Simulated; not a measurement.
# AuF5Mn, r2SCAN +U: a self-consistent calculation at fixed positions

Program: an electronic-structure code (development build), plane waves with its own PAW datasets. The cell is a known structure type with other elements put in, then strained and with its atoms displaced. It was generated, and needn't be a real material.

## Input

Lengths are in Å, energies in eV and positions fractional. Keys for the starting density, mixing and convergence are left out.

```yaml
crystal:
  lattice:
    - [5.380555, -0.116524, 0.078814]
    - [-0.073551, 4.786349, 0.118246]
    - [-0.476139, -0.979763, 3.426735]
  atoms:
    - { symbol: Au, position: [0.011119, 0.98397, 0.924225] }
    - { symbol: F, position: [0.132678, 0.271615, 0.793159] }
    - { symbol: F, position: [0.855094, 0.740694, 0.156258] }
    - { symbol: F, position: [0.5042, 0.515799, 0.496577] }
    - { symbol: F, position: [0.6735, 0.127549, 0.89864] }
    - { symbol: F, position: [0.322128, 0.857658, 0.113361] }
    - { symbol: Mn, position: [0.502692, 0.512416, 0.969964] }
kpoints:
  mp_grid: { grid: [4, 4, 5], shift: [0.0, 0.0, 0.5] }
magnetization:
  spin_polarized: true
scf:
  occupations: { method: methfessel_paxton, width: 0.2324 }
hamiltonian:
  pseudopotentials: { kind: paw }
  xc: r2scan
  hubbard:
    projectors: all-electron-ortho-atomic
    sites: [{ species: Mn, l: d, u_eff: 2.49 }]
basis:
  ecutwfc: 500
```

## Result

- Free energy: -21112.3188 eV per cell, -3016.0455 eV per atom (its zero depends on the PAW datasets)
- Energy extrapolated to zero smearing: -21112.3212 eV per cell
- Valence electrons: 69
- k-points at the start of the run: 42
- Spin: collinear
- Total spin moment of the cell: about 5.0 μB

Electrons near each atom are the smooth valence density's integral over a sphere (radii in Å: Au 1.40, F 0.96, Mn 1.40). The spheres may overlap, only waves up to 11 Å⁻¹ are summed, and the values aren't ionic charges. The spin moments are the program's own, from other spheres that don't overlap.

| Atom | Electrons | Spin moment, μB |
|---|---|---|
| Au 1 | 19.08 | 0.13 |
| F 2 | 6.97 | 0.04 |
| F 3 | 6.85 | 0.04 |
| F 4 | 6.91 | 0.06 |
| F 5 | 6.76 | 0.04 |
| F 6 | 6.80 | 0.06 |
| Mn 7 | 15.23 | 3.59 |

Eigenvalues of the Hubbard occupation matrices (spin up; spin down):

- Mn 7 3d: 0.84 0.98 0.99 1.00 1.00; 0.02 0.04 0.05 0.07 0.12

Long-wave Fourier components of the smooth valence density, as its integral over the cell times exp(-iG·r), in electrons:

| h k l | d, Å | Re | Im |
|---|---|---|---|
| 1 0 0 | 5.336 | -1.12 | -0.43 |
| 0 1 0 | 4.630 | 3.45 | 3.55 |
| 1 -1 0 | 3.619 | 27.0 | -0.13 |
| 0 0 1 | 3.457 | 30.1 | 8.21 |
| 1 1 0 | 3.387 | 24.1 | -1.08 |
| 0 1 -1 | 3.182 | -3.20 | -0.19 |
| 1 0 -1 | 3.083 | 3.01 | -3.52 |
| 1 1 -1 | 2.821 | 14.4 | -4.43 |
| 1 0 1 | 2.748 | 5.75 | 4.68 |
| 2 0 0 | 2.668 | 17.3 | -2.38 |
| 1 -1 1 | 2.653 | 1.21 | 4.83 |
| 0 1 1 | 2.485 | 21.5 | 4.83 |
| 2 -1 0 | 2.382 | 6.72 | -1.82 |
| 1 -1 -1 | 2.370 | 14.3 | -7.49 |

This state isn't known to be the ground state.
